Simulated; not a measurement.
# IPSc2, a composed functional: a self-consistent calculation at fixed positions

Program: an electronic-structure code (development build), plane waves with its own PAW datasets. The cell is a known structure type with other elements put in, then strained and with its atoms displaced. It was generated, and needn't be a real material.

## Input

Lengths are in Å, energies in eV and positions fractional. Keys for the starting density, mixing and convergence are left out.

```yaml
crystal:
  lattice:
    - [2.074693, 3.596369, -0.024155]
    - [-2.162507, 3.647068, 0.012231]
    - [-0.033829, -2.426418, 7.371985]
  atoms:
    - { symbol: I, position: [0.99172, 0.031062, 0.040765] }
    - { symbol: P, position: [0.446547, 0.427458, 0.508878] }
    - { symbol: Sc, position: [0.227417, 0.234784, 0.731282] }
    - { symbol: Sc, position: [0.8079, 0.705332, 0.286524] }
kpoints:
  mp_grid: { grid: [5, 5, 3], shift: [0.5, 0.0, 0.5] }
magnetization:
  spin_polarized: false
scf:
  occupations: { method: fermi_dirac }
  lower_state_search: "off"
hamiltonian:
  pseudopotentials: { kind: paw }
  xc: { exchange: r2scan, correlation: pbesol }
basis:
  ecutwfc: 500
```

## Result

- Free energy: -12590.8099 eV per cell, -3147.7025 eV per atom (its zero depends on the PAW datasets)
- Energy extrapolated to zero smearing: -12590.7412 eV per cell
- Valence electrons: 44
- k-points at the start of the run: 38
- Spin: not polarised

Electrons near each atom are the smooth valence density's integral over a sphere (radii in Å: I 1.40, P 1.39, Sc 1.40). The spheres may overlap, only waves up to 11 Å⁻¹ are summed, and the values aren't ionic charges.

| Atom | Electrons |
|---|---|
| I 1 | 15.19 |
| P 2 | 4.46 |
| Sc 3 | 9.29 |
| Sc 4 | 9.37 |

Long-wave Fourier components of the smooth valence density, as its integral over the cell times exp(-iG·r), in electrons:

| h k l | d, Å | Re | Im |
|---|---|---|---|
| 0 0 1 | 7.367 | 6.99 | -3.47 |
| 0 0 2 | 3.684 | -0.65 | -4.63 |
| 0 1 0 | 3.653 | 7.77 | -3.69 |
| 1 1 -1 | 3.575 | 10.0 | -0.67 |
| 1 0 0 | 3.562 | 12.7 | -0.62 |
| 0 1 -1 | 3.491 | 0.38 | -1.38 |
| 1 0 -1 | 3.456 | -0.89 | 5.24 |
| 1 1 0 | 3.437 | -0.87 | -0.93 |
| 0 1 1 | 3.091 | 23.8 | -2.03 |
| 1 1 -2 | 3.034 | 22.8 | 7.41 |
| 1 0 1 | 3.005 | 22.8 | -3.44 |
| 1 0 -2 | 2.823 | 7.88 | 4.43 |
| 0 1 -2 | 2.817 | 12.8 | 3.64 |
| 1 1 1 | 2.796 | 11.6 | -4.68 |

This state isn't known to be the ground state.
